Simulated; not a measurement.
# In2ZnSb4, r2SCAN: a self-consistent calculation at fixed positions

Program: an electronic-structure code (development build), plane waves with its own PAW datasets. The cell is a known structure type with other elements put in, then strained and with its atoms displaced. It was generated, and needn't be a real material.

## Input

Lengths are in Å, energies in eV and positions fractional. Keys for the starting density, mixing and convergence are left out.

```yaml
crystal:
  lattice:
    - [-0.038569, 5.983412, 0.082466]
    - [5.988262, -0.038569, -0.046382]
    - [3.021213, 2.889982, -5.866867]
  atoms:
    - { symbol: In, position: [0.469592, 0.515023, 0.990567] }
    - { symbol: In, position: [0.755125, 0.224525, 0.489733] }
    - { symbol: Zn, position: [0.003409, 0.997167, 0.976547] }
    - { symbol: Sb, position: [0.382492, 0.36689, 0.756351] }
    - { symbol: Sb, position: [0.604847, 0.119231, 0.288159] }
    - { symbol: Sb, position: [0.8952, 0.86635, 0.754257] }
    - { symbol: Sb, position: [0.166656, 0.632595, 0.233222] }
kpoints:
  mp_grid: { grid: [4, 4, 3], shift: [0.0, 0.0, 0.0] }
magnetization:
  spin_polarized: false
scf:
  occupations: { method: fermi_dirac }
  lower_state_search: "off"
hamiltonian:
  pseudopotentials: { kind: paw }
  xc: r2scan
basis:
  ecutwfc: 500
```

## Result

- Free energy: -40540.3132 eV per cell, -5791.4733 eV per atom (its zero depends on the PAW datasets)
- Energy extrapolated to zero smearing: -40540.2468 eV per cell
- Valence electrons: 98
- k-points at the start of the run: 26
- Spin: not polarised

Electrons near each atom are the smooth valence density's integral over a sphere (radii in Å: In 1.40, Zn 1.40, Sb 1.40). The spheres may overlap, only waves up to 11 Å⁻¹ are summed, and the values aren't ionic charges.

| Atom | Electrons |
|---|---|
| In 1 | 12.00 |
| In 2 | 11.96 |
| Zn 3 | 11.44 |
| Sb 4 | 13.27 |
| Sb 5 | 13.31 |
| Sb 6 | 13.28 |
| Sb 7 | 13.28 |

Long-wave Fourier components of the smooth valence density, as its integral over the cell times exp(-iG·r), in electrons:

| h k l | d, Å | Re | Im |
|---|---|---|---|
| 0 0 1 | 5.883 | 9.77 | 1.94 |
| 1 0 0 | 5.392 | -2.52 | 4.50 |
| 0 1 1 | 5.370 | -4.84 | 14.7 |
| 0 1 0 | 5.303 | 2.34 | -8.50 |
| 1 0 1 | 5.273 | 0.80 | -10.9 |
| 1 -1 0 | 4.258 | 9.68 | 2.40 |
| 1 1 1 | 4.205 | 9.53 | -0.54 |
| 1 -1 -1 | 3.501 | 23.5 | -40.6 |
| 1 1 0 | 3.435 | 27.8 | 40.6 |
| 1 1 2 | 3.407 | 18.9 | -31.9 |
| 1 -1 1 | 3.400 | 31.0 | 41.4 |
| 1 0 -1 | 3.322 | 4.04 | -16.3 |
| 0 1 2 | 3.304 | 7.35 | -2.00 |
| 0 1 -1 | 3.258 | -3.12 | 10.7 |

This state isn't known to be the ground state.
